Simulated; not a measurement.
# Pd3Tl3H3Ge, a composed functional: a self-consistent calculation at fixed positions

Program: an electronic-structure code (development build), plane waves with its own PAW datasets. The cell is a crystal's, with a point defect. It was generated, and needn't be a real material.

## Input

Lengths are in Å, energies in eV and positions fractional. Keys for the starting density, mixing and convergence are left out.

```yaml
crystal:
  lattice:
    - [6.958335, 0.023676, 0.012068]
    - [-3.458663, 5.889782, -0.060072]
    - [0.005831, -0.030148, 3.418533]
  atoms:
    - { symbol: Pd, position: [0.998646, 0.998056, 0.502373] }
    - { symbol: Pd, position: [0.333367, 0.665205, 0.00095] }
    - { symbol: Pd, position: [0.663488, 0.33416, 0.996828] }
    - { symbol: Tl, position: [0.24707, 0.000505, 0.00482] }
    - { symbol: Tl, position: [0.757839, 0.760157, 0.992905] }
    - { symbol: Tl, position: [0.99612, 0.242393, 0.002592] }
    - { symbol: H, position: [0.586036, 0.999166, 0.502183] }
    - { symbol: H, position: [0.415883, 0.412261, 0.504517] }
    - { symbol: H, position: [0.002017, 0.586101, 0.504277] }
    - { symbol: Ge, position: [0.367859, 0.363266, 0.180889] }
kpoints:
  mp_grid: { grid: [3, 3, 5], shift: [0.5, 0.0, 0.0] }
magnetization:
  spin_polarized: false
scf:
  occupations: { method: fermi_dirac, width: 0.0243 }
  lower_state_search: "off"
hamiltonian:
  pseudopotentials: { kind: paw }
  xc: { exchange: r2scan, correlation: pbe }
basis:
  ecutwfc: 500
```

## Result

- Free energy: -59662.3291 eV per cell, -5966.2329 eV per atom (its zero depends on the PAW datasets)
- Energy extrapolated to zero smearing: -59662.3277 eV per cell
- Valence electrons: 110
- k-points at the start of the run: 23
- Spin: not polarised

Electrons near each atom are the smooth valence density's integral over a sphere (radii in Å: Pd 1.40, Tl 1.40, H 0.66, Ge 1.40). The spheres may overlap, only waves up to 11 Å⁻¹ are summed, and the values aren't ionic charges.

| Atom | Electrons |
|---|---|
| Pd 1 | 18.38 |
| Pd 2 | 17.42 |
| Pd 3 | 17.46 |
| Tl 4 | 11.90 |
| Tl 5 | 11.76 |
| Tl 6 | 11.87 |
| H 7 | 0.50 |
| H 8 | 1.09 |
| H 9 | 0.49 |
| Ge 10 | 14.58 |

Long-wave Fourier components of the smooth valence density, as its integral over the cell times exp(-iG·r), in electrons:

| h k l | d, Å | Re | Im |
|---|---|---|---|
| 1 0 0 | 6.012 | 2.12 | -9.01 |
| 1 -1 0 | 5.976 | 23.6 | -0.39 |
| 0 1 0 | 5.901 | 2.92 | -9.34 |
| 2 -1 0 | 3.479 | 23.0 | 7.14 |
| 1 1 0 | 3.435 | 29.4 | -2.35 |
| 0 0 1 | 3.418 | 38.4 | -9.04 |
| 1 -2 0 | 3.414 | 24.0 | -5.55 |
| 2 0 0 | 3.006 | -5.89 | 10.4 |
| 2 -2 0 | 2.988 | 3.43 | -0.67 |
| 1 -1 1 | 2.983 | -11.3 | -8.43 |
| 0 1 -1 | 2.981 | -11.2 | -8.90 |
| 1 0 -1 | 2.979 | -11.1 | -8.99 |
| 1 0 1 | 2.964 | -25.6 | 2.85 |
| 1 -1 -1 | 2.952 | -11.0 | 8.26 |

This state isn't known to be the ground state.
